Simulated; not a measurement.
# PbTiO3, B3LYP: a self-consistent calculation at fixed positions

Program: an electronic-structure code (development build), plane waves with its own PAW datasets. The cell matches entry 2107523 of the Crystallography Open Database, at 1.008 times its volume per atom.

## Input

Lengths are in Å, energies in eV and positions fractional. Keys for the starting density, mixing and convergence are left out.

```yaml
crystal:
  lattice:
    - [3.9215403, 0.0, 0.0]
    - [0.0, 3.9215403, 0.0]
    - [0.0, 0.0, 4.13467511]
  atoms:
    - { symbol: Pb, position: [0.0, 0.0, 0.0], spin: 0.0 }
    - { symbol: Ti, position: [0.5, 0.5, 0.5347], spin: 1.0 }
    - { symbol: O, position: [0.5, 0.5, 0.102], spin: 0.0 }
    - { symbol: O, position: [0.5, 0.0, 0.605], spin: 0.0 }
    - { symbol: O, position: [0.0, 0.5, 0.605], spin: 0.0 }
kpoints:
  mp_grid: { grid: [3, 3, 3], shift: [0, 0, 0] }
magnetization:
  spin_polarized: true
scf:
  occupations: { method: fermi_dirac }
hamiltonian:
  pseudopotentials: { kind: paw }
  xc: b3lyp
basis:
  ecutwfc: 420
```

## Result

The hybrid ran on the mesh above. Its free energy and density were then corrected to a 5×5×4 mesh, by adding the change that a BLYP run showed between the two meshes.

- Free energy: -16139.3609 eV per cell, -3227.8722 eV per atom (its zero depends on the PAW datasets)
- Valence electrons: 44
- k-points at the start of the run: 6
- Spin: collinear, with every site's spin moment under 0.01 μB

Electrons near each atom are the smooth valence density's integral over a sphere (radii in Å: Pb 1.40, Ti 1.40, O 0.95). The spheres may overlap, only waves up to 11 Å⁻¹ are summed, and the values aren't ionic charges.

| Atom | Electrons |
|---|---|
| Pb 1 | 11.80 |
| Ti 2 | 11.88 |
| O 3 | 5.74 |
| O 4 | 5.76 |
| O 5 | 5.76 |

Long-wave Fourier components of the smooth valence density, as its integral over the cell times exp(-iG·r), in electrons:

| h k l | d, Å | Re | Im |
|---|---|---|---|
| 0 0 1 | 4.135 | -3.00 | 5.12 |
| 0 1 0 | 3.921 | -4.32 | 0.00 |
| 1 0 0 | 3.921 | -4.32 | 0.00 |
| 0 1 1 | 2.845 | 10.2 | 1.14 |
| 0 1 -1 | 2.845 | 10.2 | -1.14 |
| 1 0 1 | 2.845 | 10.2 | 1.14 |
| 1 0 -1 | 2.845 | 10.2 | -1.14 |
| 1 1 0 | 2.773 | 9.19 | 0.00 |
| 1 -1 0 | 2.773 | 9.19 | 0.00 |
| 1 1 1 | 2.303 | 8.62 | -5.50 |
| 1 1 -1 | 2.303 | 8.62 | 5.50 |
| 1 -1 1 | 2.303 | 8.62 | -5.50 |
| 1 -1 -1 | 2.303 | 8.62 | 5.50 |
| 0 0 2 | 2.067 | 11.5 | -11.4 |

This state isn't known to be the ground state. A hybrid can settle in a wrong state on a partly filled d or f shell, so these values are doubtful.
